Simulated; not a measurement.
# YbSe2Tl, PBE: a self-consistent calculation at fixed positions

Program: an electronic-structure code (development build), plane waves with its own PAW datasets. The cell is a known structure type with other elements put in, then strained and with its atoms displaced. It was generated, and needn't be a real material.

## Input

Lengths are in Å, energies in eV and positions fractional. Keys for the starting density, mixing and convergence are left out.

```yaml
crystal:
  lattice:
    - [1.954819, 3.371881, -0.005368]
    - [-1.982627, 3.387936, -0.035085]
    - [0.065653, -2.297586, 7.440164]
  atoms:
    - { symbol: Yb, position: [0.473728, 0.502036, 0.497242] }
    - { symbol: Se, position: [0.237014, 0.219698, 0.712223] }
    - { symbol: Se, position: [0.786529, 0.816245, 0.298313] }
    - { symbol: Tl, position: [0.017752, 0.033918, 0.008692] }
kpoints:
  mp_grid: { grid: [5, 5, 3], shift: [0.5, 0.0, 0.5] }
magnetization:
  spin_polarized: false
scf:
  occupations: { method: fermi_dirac }
  lower_state_search: "off"
hamiltonian:
  pseudopotentials: { kind: paw }
  xc: pbe
basis:
  ecutwfc: 420
```

## Result

- Free energy: -36181.3615 eV per cell, -9045.3404 eV per atom (its zero depends on the PAW datasets)
- Energy extrapolated to zero smearing: -36181.2774 eV per cell
- Valence electrons: 69
- k-points at the start of the run: 38
- Spin: not polarised

Electrons near each atom are the smooth valence density's integral over a sphere (radii in Å: Yb 1.40, Se 1.40, Tl 1.40). The spheres may overlap, only waves up to 11 Å⁻¹ are summed, and the values aren't ionic charges.

| Atom | Electrons |
|---|---|
| Yb 1 | 22.22 |
| Se 2 | 15.12 |
| Se 3 | 15.21 |
| Tl 4 | 11.22 |

Long-wave Fourier components of the smooth valence density, as its integral over the cell times exp(-iG·r), in electrons:

| h k l | d, Å | Re | Im |
|---|---|---|---|
| 0 0 1 | 7.426 | -18.7 | -0.73 |
| 0 0 2 | 3.713 | 5.50 | 1.12 |
| 0 1 0 | 3.365 | -2.89 | -2.19 |
| 1 0 0 | 3.355 | -5.89 | -3.99 |
| 1 1 -1 | 3.347 | -14.2 | -3.75 |
| 0 1 -1 | 3.282 | 1.69 | 0.14 |
| 1 0 -1 | 3.237 | 1.66 | 3.04 |
| 1 1 0 | 3.223 | 3.82 | 4.05 |
| 1 0 1 | 2.905 | 41.8 | -0.27 |
| 1 1 -2 | 2.905 | 43.7 | -2.11 |
| 0 1 1 | 2.886 | 40.1 | -4.28 |
| 0 1 -2 | 2.735 | -4.41 | -0.15 |
| 1 0 -2 | 2.689 | -1.43 | -2.08 |
| 1 1 1 | 2.677 | 3.74 | -7.78 |

This state isn't known to be the ground state.
